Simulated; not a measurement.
# GeLiAl, r2SCAN: a self-consistent calculation at fixed positions

Program: an electronic-structure code (development build), plane waves with its own PAW datasets. The cell is strained, with displaced atoms. It was generated, and needn't be a real material.

## Input

Lengths are in Å, energies in eV and positions fractional. Keys for the starting density, mixing and convergence are left out.

```yaml
crystal:
  lattice:
    - [0.0516, 3.112306, 3.058708]
    - [3.103598, 0.027004, 3.083304]
    - [3.065027, 3.098332, 0.065574]
  atoms:
    - { symbol: Ge, position: [0.488615, 0.520244, 0.501761] }
    - { symbol: Li, position: [0.759231, 0.755798, 0.740374] }
    - { symbol: Al, position: [0.265141, 0.226113, 0.239462] }
kpoints:
  mp_grid: { grid: [5, 5, 5], shift: [0.5, 0.5, 0.5] }
magnetization:
  spin_polarized: false
scf:
  occupations: { method: fermi_dirac }
  lower_state_search: "off"
hamiltonian:
  pseudopotentials: { kind: paw }
  xc: r2scan
basis:
  ecutwfc: 500
```

## Result

- Free energy: -5049.3509 eV per cell, -1683.1170 eV per atom (its zero depends on the PAW datasets)
- Energy extrapolated to zero smearing: -5049.3496 eV per cell
- Valence electrons: 20
- k-points at the start of the run: 63
- Spin: not polarised

Electrons near each atom are the smooth valence density's integral over a sphere (radii in Å: Ge 1.40, Li 1.40, Al 1.40). The spheres may overlap, only waves up to 11 Å⁻¹ are summed, and the values aren't ionic charges.

| Atom | Electrons |
|---|---|
| Ge 1 | 13.13 |
| Li 2 | 2.76 |
| Al 3 | 1.95 |

Long-wave Fourier components of the smooth valence density, as the integral over the cell of the density times exp(-iG·r), in electrons:

| h k l | d, Å | Re | Im |
|---|---|---|---|
| 1 1 1 | 3.592 | -10.9 | -0.44 |
| 0 1 0 | 3.550 | -10.4 | 2.52 |
| 1 0 0 | 3.512 | -10.5 | 0.41 |
| 0 0 1 | 3.490 | -10.6 | 1.30 |
| 1 0 1 | 3.092 | 7.51 | 0.61 |
| 0 1 1 | 3.058 | 7.41 | -1.51 |
| 1 1 0 | 3.037 | 7.47 | -0.39 |
| 1 2 1 | 2.187 | 9.12 | -1.61 |
| 2 1 1 | 2.181 | 9.26 | -0.10 |
| 1 1 2 | 2.178 | 9.22 | -0.56 |
| 1 -1 0 | 2.170 | 9.01 | 1.50 |
| 0 1 -1 | 2.152 | 9.01 | -1.04 |
| 1 0 -1 | 2.124 | 8.98 | 0.45 |
| 2 1 2 | 1.873 | -6.77 | 1.63 |

This state isn't known to be the ground state.
